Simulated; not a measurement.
# Cs4Ca2As4, LDA: a self-consistent calculation at fixed positions

Program: an electronic-structure code (development build), plane waves with its own PAW datasets. The cell is a known structure type with other elements put in, at an estimated volume. It was generated, and needn't be a real material.

## Input

Lengths are in Å, energies in eV and positions fractional. Keys for the starting density, mixing and convergence are left out.

```yaml
crystal:
  lattice:
    - [0.0, 0.0, 6.920813]
    - [7.294575, -3.848601, 3.460407]
    - [7.294575, 3.848601, -3.460407]
  atoms:
    - { symbol: Cs, position: [0.34, 0.0129, 0.6929] }
    - { symbol: Cs, position: [0.66, 0.9871, 0.3071] }
    - { symbol: Cs, position: [0.16, 0.6929, 0.0129] }
    - { symbol: Cs, position: [0.84, 0.3071, 0.9871] }
    - { symbol: Ca, position: [0.25, 0.5, 0.5] }
    - { symbol: Ca, position: [0.75, 0.5, 0.5] }
    - { symbol: As, position: [0.3252, 0.773, 0.4234] }
    - { symbol: As, position: [0.6748, 0.227, 0.5766] }
    - { symbol: As, position: [0.1748, 0.4234, 0.773] }
    - { symbol: As, position: [0.8252, 0.5766, 0.227] }
kpoints:
  mp_grid: { grid: [4, 3, 3], shift: [0.5, 0.5, 0.5] }
magnetization:
  spin_polarized: false
scf:
  occupations: { method: fermi_dirac }
  lower_state_search: "off"
hamiltonian:
  pseudopotentials: { kind: paw }
  xc: lda
basis:
  ecutwfc: 420
```

## Result

- Free energy: -44661.9412 eV per cell, -4466.1941 eV per atom (its zero depends on the PAW datasets)
- Energy extrapolated to zero smearing: -44661.6352 eV per cell
- Valence electrons: 116
- k-points at the start of the run: 12
- Spin: not polarised

Electrons near each atom are the smooth valence density's integral over a sphere (radii in Å: Cs 1.40, Ca 1.40, As 1.40). The spheres may overlap, only waves up to 11 Å⁻¹ are summed, and the values aren't ionic charges.

| Atom | Electrons |
|---|---|
| Cs 1 | 6.67 |
| Cs 2 | 6.67 |
| Cs 3 | 6.67 |
| Cs 4 | 6.67 |
| Ca 5 | 8.85 |
| Ca 6 | 8.85 |
| As 7 | 14.00 |
| As 8 | 14.00 |
| As 9 | 14.00 |
| As 10 | 14.00 |

Long-wave Fourier components of the smooth valence density, as its integral over the cell times exp(-iG·r), in electrons:

| h k l | d, Å | Re | Im |
|---|---|---|---|
| 0 1 1 | 7.295 | 28.2 | 0.00 |
| 0 1 0 | 6.808 | -28.9 | 0.00 |
| 0 0 1 | 6.808 | -28.9 | 0.00 |
| 1 1 1 | 4.205 | -24.8 | 0.00 |
| 1 -1 -1 | 4.205 | 24.8 | 0.00 |
| 1 0 -2 | 4.205 | -24.8 | 0.00 |
| 1 2 0 | 4.205 | 24.8 | 0.00 |
| 0 1 2 | 4.111 | -17.6 | 0.00 |
| 0 2 1 | 4.111 | -17.6 | 0.00 |
| 0 1 -1 | 3.849 | -21.4 | 0.00 |
| 0 2 2 | 3.647 | -36.6 | 0.00 |
| 2 1 -1 | 3.460 | 46.8 | 0.00 |
| 0 2 0 | 3.404 | 5.79 | 0.00 |
| 0 0 2 | 3.404 | 5.79 | 0.00 |

This state isn't known to be the ground state.
